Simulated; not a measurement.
# Ni2Ag2Se2, PBEsol: a self-consistent calculation at fixed positions

Program: an electronic-structure code (development build), plane waves with its own PAW datasets. The cell is a known structure type with other elements put in, at an estimated volume. It was generated, and needn't be a real material.

## Input

Lengths are in Å, energies in eV and positions fractional. Keys for the starting density, mixing and convergence are left out.

```yaml
crystal:
  lattice:
    - [4.096328, 0.0, 0.0]
    - [0.0, 4.061402, 0.0]
    - [0.0, 0.0, 6.29667]
  atoms:
    - { symbol: Ni, position: [0.25, 0.75, 0.105] }
    - { symbol: Ni, position: [0.75, 0.25, 0.895] }
    - { symbol: Ag, position: [0.25, 0.25, 0.449] }
    - { symbol: Ag, position: [0.75, 0.75, 0.551] }
    - { symbol: Se, position: [0.25, 0.25, 0.873] }
    - { symbol: Se, position: [0.75, 0.75, 0.127] }
kpoints:
  mp_grid: { grid: [5, 5, 3], shift: [0.5, 0.0, 0.0] }
magnetization:
  spin_polarized: false
scf:
  occupations: { method: fermi_dirac }
  lower_state_search: "off"
hamiltonian:
  pseudopotentials: { kind: paw }
  xc: pbesol
basis:
  ecutwfc: 420
```

## Result

- Free energy: -37500.5966 eV per cell, -6250.0994 eV per atom (its zero depends on the PAW datasets)
- Energy extrapolated to zero smearing: -37500.5233 eV per cell
- Valence electrons: 106
- k-points at the start of the run: 18
- Spin: not polarised

Electrons near each atom are the smooth valence density's integral over a sphere (radii in Å: Ni 1.38, Ag 1.40, Se 1.40). The spheres may overlap, only waves up to 11 Å⁻¹ are summed, and the values aren't ionic charges.

| Atom | Electrons |
|---|---|
| Ni 1 | 18.35 |
| Ni 2 | 18.35 |
| Ag 3 | 17.91 |
| Ag 4 | 17.91 |
| Se 5 | 15.62 |
| Se 6 | 15.62 |

Long-wave Fourier components of the smooth valence density, as its integral over the cell times exp(-iG·r), in electrons:

| h k l | d, Å | Re | Im |
|---|---|---|---|
| 0 0 1 | 6.297 | 14.1 | 0.00 |
| 1 0 1 | 3.434 | -9.58 | 0.00 |
| 1 0 -1 | 3.434 | 9.58 | 0.00 |
| 0 1 1 | 3.413 | 25.8 | 0.00 |
| 0 1 -1 | 3.413 | -25.8 | 0.00 |
| 0 0 2 | 3.148 | 27.3 | 0.00 |
| 1 1 0 | 2.884 | -18.8 | 0.00 |
| 1 -1 0 | 2.884 | 18.8 | 0.00 |
| 1 1 1 | 2.622 | 27.7 | 0.00 |
| 1 1 -1 | 2.622 | 27.7 | 0.00 |
| 1 -1 1 | 2.622 | -27.7 | 0.00 |
| 1 -1 -1 | 2.622 | -27.7 | 0.00 |
| 1 0 2 | 2.496 | 8.04 | 0.00 |
| 1 0 -2 | 2.496 | -8.04 | 0.00 |

This state isn't known to be the ground state.
